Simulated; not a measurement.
# Li2Mn4O8, a composed functional: a self-consistent calculation at fixed positions

Program: an electronic-structure code (development build), plane waves with its own PAW datasets. The cell matches entry 1514008 of the Crystallography Open Database, at 0.961 times its volume per atom.

## Input

Lengths are in Å, energies in eV and positions fractional. Keys for the starting density, mixing and convergence are left out.

```yaml
crystal:
  lattice:
    - [0.0, 4.05867167, 4.05867167]
    - [4.05867167, 0.0, 4.05867167]
    - [4.05867167, 4.05867167, 0.0]
  atoms:
    - { symbol: Li, position: [0.125, 0.125, 0.125] }
    - { symbol: Li, position: [0.875, 0.875, 0.875] }
    - { symbol: Mn, position: [0.5, 0.5, 0.5] }
    - { symbol: Mn, position: [0.0, 0.5, 0.5] }
    - { symbol: Mn, position: [0.5, 0.5, 0.0] }
    - { symbol: Mn, position: [0.5, 0.0, 0.5] }
    - { symbol: O, position: [0.2647, 0.2647, 0.2647] }
    - { symbol: O, position: [0.2941, 0.7353, 0.7353] }
    - { symbol: O, position: [0.2647, 0.2647, 0.7059] }
    - { symbol: O, position: [0.7353, 0.2941, 0.7353] }
    - { symbol: O, position: [0.7059, 0.2647, 0.2647] }
    - { symbol: O, position: [0.7353, 0.7353, 0.7353] }
    - { symbol: O, position: [0.2647, 0.7059, 0.2647] }
    - { symbol: O, position: [0.7353, 0.7353, 0.2941] }
kpoints:
  mp_grid: { grid: [4, 4, 4], shift: [0.0, 0.0, 0.0] }
magnetization:
  spin_polarized: false
scf:
  occupations: { method: gaussian, width: 0.167 }
  lower_state_search: "off"
hamiltonian:
  pseudopotentials: { kind: paw }
  xc: { exchange: r2scan, correlation: pbesol }
basis:
  ecutwfc: 500
```

## Result

- Free energy: -20604.4633 eV per cell, -1471.7474 eV per atom (its zero depends on the PAW datasets)
- Energy extrapolated to zero smearing: -20604.2823 eV per cell
- Valence electrons: 114
- k-points at the start of the run: 8
- Spin: not polarised

Electrons near each atom are the smooth valence density's integral over a sphere (radii in Å: Li 1.40, Mn 1.40, O 0.95). The spheres may overlap, only waves up to 11 Å⁻¹ are summed, and the values aren't ionic charges.

| Atom | Electrons |
|---|---|
| Li 1 | 3.54 |
| Li 2 | 3.54 |
| Mn 3 | 15.81 |
| Mn 4 | 15.81 |
| Mn 5 | 15.81 |
| Mn 6 | 15.81 |
| O 7 | 5.79 |
| O 8 | 5.79 |
| O 9 | 5.79 |
| O 10 | 5.79 |
| O 11 | 5.79 |
| O 12 | 5.79 |
| O 13 | 5.79 |
| O 14 | 5.79 |

Long-wave Fourier components of the smooth valence density, as its integral over the cell times exp(-iG·r), in electrons:

| h k l | d, Å | Re | Im |
|---|---|---|---|
| 0 0 1 | 4.687 | -27.6 | 0.00 |
| 0 1 0 | 4.687 | -27.6 | 0.00 |
| 1 0 0 | 4.687 | -27.6 | 0.00 |
| 1 1 1 | 4.687 | 27.6 | 0.00 |
| 0 1 -1 | 2.870 | 4.87 | 0.00 |
| 1 0 -1 | 2.870 | 4.87 | 0.00 |
| 1 1 2 | 2.870 | -4.87 | 0.00 |
| 1 2 1 | 2.870 | -4.87 | 0.00 |
| 1 -1 0 | 2.870 | 4.87 | 0.00 |
| 2 1 1 | 2.870 | -4.87 | 0.00 |
| 0 1 2 | 2.447 | -18.8 | 0.00 |
| 0 2 1 | 2.447 | -18.8 | 0.00 |
| 1 0 2 | 2.447 | -18.8 | 0.00 |
| 1 -1 1 | 2.447 | 18.8 | 0.00 |

This state isn't known to be the ground state.
